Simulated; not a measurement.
# Sn2Ni2Cu4, PBE: a self-consistent calculation at fixed positions

Program: an electronic-structure code (development build), plane waves with its own PAW datasets. The cell is strained, with displaced atoms. It was generated, and needn't be a real material.

## Input

Lengths are in Å, energies in eV and positions fractional. Keys for the starting density, mixing and convergence are left out.

```yaml
crystal:
  lattice:
    - [-3.036434, 5.85112, 3.114477]
    - [2.991232, 0.056519, 2.956237]
    - [3.081504, 2.964971, -0.033752]
  atoms:
    - { symbol: Sn, position: [0.032625, 0.040549, 0.94677] }
    - { symbol: Sn, position: [0.489143, 0.441864, 0.045251] }
    - { symbol: Ni, position: [0.250976, 0.768996, 0.52075] }
    - { symbol: Ni, position: [0.760892, 0.23113, 0.487618] }
    - { symbol: Cu, position: [0.120387, 0.349503, 0.274835] }
    - { symbol: Cu, position: [0.629736, 0.858605, 0.237582] }
    - { symbol: Cu, position: [0.359786, 0.116123, 0.786023] }
    - { symbol: Cu, position: [0.896023, 0.650471, 0.710808] }
kpoints:
  mp_grid: { grid: [3, 5, 5], shift: [0.5, 0.0, 0.5] }
magnetization:
  spin_polarized: false
scf:
  occupations: { method: fermi_dirac, width: 0.019 }
  lower_state_search: "off"
hamiltonian:
  pseudopotentials: { kind: paw }
  xc: pbe
basis:
  ecutwfc: 420
```

## Result

- Free energy: -50227.0718 eV per cell, -6278.3840 eV per atom (its zero depends on the PAW datasets)
- Energy extrapolated to zero smearing: -50227.0696 eV per cell
- Valence electrons: 140
- k-points at the start of the run: 38
- Spin: not polarised

Electrons near each atom are the smooth valence density's integral over a sphere (radii in Å: Sn 1.40, Ni 1.38, Cu 1.40). The spheres may overlap, only waves up to 11 Å⁻¹ are summed, and the values aren't ionic charges.

| Atom | Electrons |
|---|---|
| Sn 1 | 12.72 |
| Sn 2 | 12.55 |
| Ni 3 | 17.86 |
| Ni 4 | 17.65 |
| Cu 5 | 19.03 |
| Cu 6 | 18.77 |
| Cu 7 | 19.03 |
| Cu 8 | 18.78 |

Long-wave Fourier components of the smooth valence density, as the integral over the cell of the density times exp(-iG·r), in electrons:

| h k l | d, Å | Re | Im |
|---|---|---|---|
| 1 0 0 | 6.984 | 4.41 | -5.59 |
| 0 1 1 | 3.648 | -2.06 | -0.68 |
| 1 0 1 | 3.573 | -2.31 | 2.42 |
| 0 1 0 | 3.567 | 7.04 | -3.97 |
| 0 0 1 | 3.509 | -13.0 | 0.58 |
| 2 0 0 | 3.492 | -10.4 | -1.02 |
| 1 1 1 | 3.461 | -15.1 | 1.92 |
| 1 -1 0 | 3.373 | -5.86 | -1.38 |
| 1 -1 -1 | 3.046 | -14.7 | -0.70 |
| 1 1 0 | 3.011 | -15.3 | -3.06 |
| 2 0 1 | 2.930 | -14.9 | -2.61 |
| 1 0 -1 | 2.828 | -14.3 | -10.5 |
| 2 1 1 | 2.744 | 2.46 | -6.83 |
| 2 -1 0 | 2.690 | -7.37 | -0.87 |

This state isn't known to be the ground state. Spin polarisation was switched off, and a magnetic state may lie much lower.
